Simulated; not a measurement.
# W2Ni2S8, r2SCAN: a self-consistent calculation at fixed positions

Program: an electronic-structure code (development build), plane waves with its own PAW datasets. The cell is a known structure type with other elements put in, at an estimated volume. It was generated, and needn't be a real material.

## Input

Lengths are in Å, energies in eV and positions fractional. Keys for the starting density, mixing and convergence are left out.

```yaml
crystal:
  lattice:
    - [5.85214458, 0.0, 0.0]
    - [0.0, 7.04721415, 0.0]
    - [-0.01817224, 0.0, 6.12316643]
  atoms:
    - { symbol: W, position: [0.0, 0.1808, 0.25] }
    - { symbol: W, position: [0.0, 0.8192, 0.75] }
    - { symbol: Ni, position: [0.5, 0.3215, 0.75] }
    - { symbol: Ni, position: [0.5, 0.6785, 0.25] }
    - { symbol: S, position: [0.2158, 0.1068, 0.5833] }
    - { symbol: S, position: [0.7842, 0.1068, 0.9167] }
    - { symbol: S, position: [0.7842, 0.8932, 0.4167] }
    - { symbol: S, position: [0.2158, 0.8932, 0.0833] }
    - { symbol: S, position: [0.2623, 0.385, 0.0912] }
    - { symbol: S, position: [0.7377, 0.385, 0.4088] }
    - { symbol: S, position: [0.7377, 0.615, 0.9088] }
    - { symbol: S, position: [0.2623, 0.615, 0.5912] }
kpoints:
  mp_grid: { grid: [3, 3, 3], shift: [0.0, 0.5, 0.0] }
magnetization:
  spin_polarized: false
scf:
  occupations: { method: fermi_dirac }
  lower_state_search: "off"
hamiltonian:
  pseudopotentials: { kind: paw }
  xc: r2scan
basis:
  ecutwfc: 500
```

## Result

- Free energy: -39733.7800 eV per cell, -3311.1483 eV per atom (its zero depends on the PAW datasets)
- Energy extrapolated to zero smearing: -39733.6297 eV per cell
- Valence electrons: 112
- k-points at the start of the run: 10
- Spin: not polarised

Electrons near each atom are the smooth valence density's integral over a sphere (radii in Å: W 1.40, Ni 1.38, S 1.32). The spheres may overlap, only waves up to 11 Å⁻¹ are summed, and the values aren't ionic charges.

| Atom | Electrons |
|---|---|
| W 1 | 12.32 |
| W 2 | 12.32 |
| Ni 3 | 17.17 |
| Ni 4 | 17.17 |
| S 5 | 5.29 |
| S 6 | 5.29 |
| S 7 | 5.29 |
| S 8 | 5.29 |
| S 9 | 5.26 |
| S 10 | 5.26 |
| S 11 | 5.26 |
| S 12 | 5.26 |

Long-wave Fourier components of the smooth valence density, as its integral over the cell times exp(-iG·r), in electrons:

| h k l | d, Å | Re | Im |
|---|---|---|---|
| 0 1 0 | 7.047 | -3.74 | 0.00 |
| 1 0 0 | 5.852 | -7.42 | 0.00 |
| 0 1 1 | 4.622 | 8.89 | 0.00 |
| 0 1 -1 | 4.622 | -8.89 | 0.00 |
| 1 1 0 | 4.502 | 25.6 | 0.00 |
| 1 -1 0 | 4.502 | 25.6 | 0.00 |
| 1 1 -1 | 3.631 | 40.3 | 0.00 |
| 1 -1 -1 | 3.631 | -40.3 | 0.00 |
| 1 1 1 | 3.623 | -41.0 | 0.00 |
| 1 -1 1 | 3.623 | 41.0 | 0.00 |
| 0 2 0 | 3.524 | -24.5 | 0.00 |
| 0 0 2 | 3.062 | -32.3 | 0.00 |
| 0 2 1 | 3.054 | -21.7 | 0.00 |
| 0 2 -1 | 3.054 | 21.7 | 0.00 |

This state isn't known to be the ground state.
